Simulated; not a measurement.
# NdB2Ru3, PBE: a self-consistent calculation at fixed positions

Program: an electronic-structure code (development build), plane waves with its own PAW datasets. The cell matches entry 4331428 of the Crystallography Open Database, at 1.024 times its volume per atom.

## Input

Lengths are in Å, energies in eV and positions fractional. Keys for the starting density, mixing and convergence are left out.

```yaml
crystal:
  lattice:
    - [5.58232225, 0.0, 0.0]
    - [-2.79116113, 4.83443421, 0.0]
    - [0.0, 0.0, 3.03408992]
  symmetry: { detect: false, time_reversal: true }
  atoms:
    - { symbol: Nd, position: [0.0, 0.0, 0.0], spin: 3.0 }
    - { symbol: B, position: [0.3333, 0.6667, 0.0] }
    - { symbol: B, position: [0.6666, 0.3333, 0.0] }
    - { symbol: Ru, position: [0.5, 0.0, 0.5], spin: 2.0 }
    - { symbol: Ru, position: [0.5, 0.5, 0.5], spin: 2.0 }
    - { symbol: Ru, position: [0.0, 0.5, 0.5], spin: 2.0 }
kpoints:
  mp_grid: { grid: [4, 4, 6], shift: [0.0, 0.0, 0.5] }
magnetization:
  spin_polarized: true
scf:
  occupations: { method: gaussian, width: 0.0745 }
  lower_state_search: standard
hamiltonian:
  pseudopotentials: { kind: paw }
  xc: pbe
basis:
  ecutwfc: 420
```

## Result

- Free energy: -25281.3217 eV per cell, -4213.5536 eV per atom (its zero depends on the PAW datasets)
- Energy extrapolated to zero smearing: -25281.3091 eV per cell
- Valence electrons: 68
- k-points at the start of the run: 48
- Spin: collinear
- Total spin moment of the cell: about 2.1 μB

Electrons near each atom are the smooth valence density's integral over a sphere (radii in Å: Nd 1.40, B 1.15, Ru 1.40). The spheres may overlap, only waves up to 11 Å⁻¹ are summed, and the values aren't ionic charges. The spin moments are the program's own, from other spheres that don't overlap.

| Atom | Electrons | Spin moment, μB |
|---|---|---|
| Nd 1 | 11.67 | 3.12 |
| B 2 | 3.09 | 0.00 |
| B 3 | 3.09 | 0.00 |
| Ru 4 | 15.42 | -0.31 |
| Ru 5 | 15.42 | -0.31 |
| Ru 6 | 15.42 | -0.31 |

Long-wave Fourier components of the smooth valence density, as its integral over the cell times exp(-iG·r), in electrons:

| h k l | d, Å | Re | Im |
|---|---|---|---|
| 0 1 0 | 4.834 | -5.12 | 0.00 |
| 1 -1 0 | 4.834 | -5.12 | 0.00 |
| 1 0 0 | 4.834 | -5.12 | 0.00 |
| 0 0 1 | 3.034 | -19.7 | 0.00 |
| 1 -2 0 | 2.791 | -0.79 | 0.00 |
| 1 1 0 | 2.791 | -0.79 | 0.00 |
| 2 -1 0 | 2.791 | -0.79 | 0.00 |
| 0 1 1 | 2.570 | 12.4 | 0.00 |
| 0 1 -1 | 2.570 | 12.4 | 0.00 |
| 1 -1 1 | 2.570 | 12.4 | 0.00 |
| 1 -1 -1 | 2.570 | 12.4 | 0.00 |
| 1 0 1 | 2.570 | 12.4 | 0.00 |
| 1 0 -1 | 2.570 | 12.4 | 0.00 |
| 0 2 0 | 2.417 | 26.6 | 0.00 |

This state isn't known to be the ground state. An open f shell has many self-consistent states, and a run often ends in a higher one.
